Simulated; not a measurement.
# O, PBE: a self-consistent calculation at fixed positions

Program: an electronic-structure code (development build), plane waves with its own PAW datasets. The system is an isolated atom, molecule or cluster in a periodic box.

## Input

Lengths are in Å, energies in eV and positions fractional. Keys for the starting density, mixing and convergence are left out.

```yaml
crystal:
  lattice:
    - [8.339219, 0.0, 0.0]
    - [0.0, 10.128191, 0.0]
    - [0.0, 0.0, 10.459236]
  atoms:
    - { symbol: O, position: [0.407946, 0.294362, 0.732026] }
kpoints:
  mp_grid: { grid: [1, 1, 1], shift: [0.0, 0.0, 0.0] }
magnetization:
  spin_polarized: false
scf:
  occupations: { method: cold, width: 0.114 }
  lower_state_search: "off"
hamiltonian:
  pseudopotentials: { kind: paw }
  xc: pbe
basis:
  ecutwfc: 420
```

## Result

- Free energy: -560.0408 eV per cell, -560.0408 eV per atom (its zero depends on the PAW datasets)
- Energy extrapolated to zero smearing: -560.0129 eV per cell
- Valence electrons: 6
- k-points at the start of the run: 1
- Spin: not polarised

Electrons near each atom are the smooth valence density's integral over a sphere (radii in Å: O 0.95). The spheres may overlap, only waves up to 11 Å⁻¹ are summed, and the values aren't ionic charges.

| Atom | Electrons |
|---|---|
| O 1 | 5.00 |

Long-wave Fourier components of the smooth valence density, as its integral over the cell times exp(-iG·r), in electrons:

| h k l | d, Å | Re | Im |
|---|---|---|---|
| 0 0 1 | 10.459 | -0.66 | 5.77 |
| 0 1 0 | 10.128 | -1.59 | -5.57 |
| 1 0 0 | 8.339 | -4.78 | -3.12 |
| 0 1 1 | 7.276 | 5.53 | -0.93 |
| 0 1 -1 | 7.276 | -5.19 | 2.14 |
| 1 0 1 | 6.520 | 3.52 | -4.26 |
| 1 0 -1 | 6.520 | -2.48 | 4.93 |
| 1 1 0 | 6.438 | -1.63 | 5.27 |
| 1 -1 0 | 6.438 | 4.17 | -3.61 |
| 1 1 1 | 5.482 | -4.90 | -2.14 |
| 1 1 -1 | 5.482 | 5.25 | 0.99 |
| 1 -1 1 | 5.482 | 3.02 | 4.41 |
| 1 -1 -1 | 5.482 | -3.93 | -3.62 |
| 0 0 2 | 5.230 | -5.15 | -1.18 |

This state isn't known to be the ground state.
